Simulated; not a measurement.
# Sb2Au2Na4, r2SCAN: a self-consistent calculation at fixed positions

Program: an electronic-structure code (development build), plane waves with its own PAW datasets. The cell is strained, with displaced atoms. It was generated, and needn't be a real material.

## Input

Lengths are in Å, energies in eV and positions fractional. Keys for the starting density, mixing and convergence are left out.

```yaml
crystal:
  lattice:
    - [4.673163, 3.890944, -0.080314]
    - [4.625846, -3.832883, -0.079137]
    - [0.100372, 0.00091, -5.902187]
  atoms:
    - { symbol: Sb, position: [0.238084, 0.807239, 0.723806] }
    - { symbol: Sb, position: [0.809931, 0.251854, 0.211141] }
    - { symbol: Au, position: [0.512062, 0.501068, 0.966795] }
    - { symbol: Au, position: [0.496411, 0.514005, 0.570109] }
    - { symbol: Na, position: [0.678387, 0.985018, 0.730232] }
    - { symbol: Na, position: [0.265494, 0.041508, 0.240036] }
    - { symbol: Na, position: [0.961944, 0.697074, 0.308423] }
    - { symbol: Na, position: [0.029335, 0.312711, 0.833052] }
kpoints:
  mp_grid: { grid: [3, 3, 3], shift: [0.0, 0.5, 0.5] }
magnetization:
  spin_polarized: false
scf:
  occupations: { method: fermi_dirac }
  lower_state_search: "off"
hamiltonian:
  pseudopotentials: { kind: paw }
  xc: r2scan
basis:
  ecutwfc: 500
```

## Result

- Free energy: -45281.2089 eV per cell, -5660.1511 eV per atom (its zero depends on the PAW datasets)
- Energy extrapolated to zero smearing: -45281.2084 eV per cell
- Valence electrons: 104
- k-points at the start of the run: 14
- Spin: not polarised

Electrons near each atom are the smooth valence density's integral over a sphere (radii in Å: Sb 1.40, Au 1.40, Na 1.40). The spheres may overlap, only waves up to 11 Å⁻¹ are summed, and the values aren't ionic charges.

| Atom | Electrons |
|---|---|
| Sb 1 | 13.44 |
| Sb 2 | 13.26 |
| Au 3 | 18.11 |
| Au 4 | 18.18 |
| Na 5 | 8.22 |
| Na 6 | 8.27 |
| Na 7 | 8.24 |
| Na 8 | 8.34 |

Long-wave Fourier components of the smooth valence density, as the integral over the cell of the density times exp(-iG·r), in electrons:

| h k l | d, Å | Re | Im |
|---|---|---|---|
| 1 0 0 | 5.977 | -16.1 | -0.28 |
| 0 1 0 | 5.904 | -18.8 | -0.42 |
| 0 0 1 | 5.900 | 2.88 | 10.1 |
| 1 1 0 | 4.647 | 38.0 | -10.7 |
| 1 0 1 | 4.245 | 11.3 | -12.3 |
| 0 1 1 | 4.219 | -14.9 | -17.0 |
| 1 0 -1 | 4.153 | -8.59 | 18.5 |
| 0 1 -1 | 4.129 | 9.00 | -6.39 |
| 1 -1 0 | 3.862 | 4.66 | -0.62 |
| 1 1 1 | 3.713 | -0.88 | 1.11 |
| 1 1 -1 | 3.591 | 3.67 | -15.1 |
| 1 -1 -1 | 3.231 | 18.4 | 0.07 |
| 1 -1 1 | 3.231 | -18.1 | 7.80 |
| 2 0 0 | 2.988 | 9.56 | 0.26 |

This state isn't known to be the ground state.
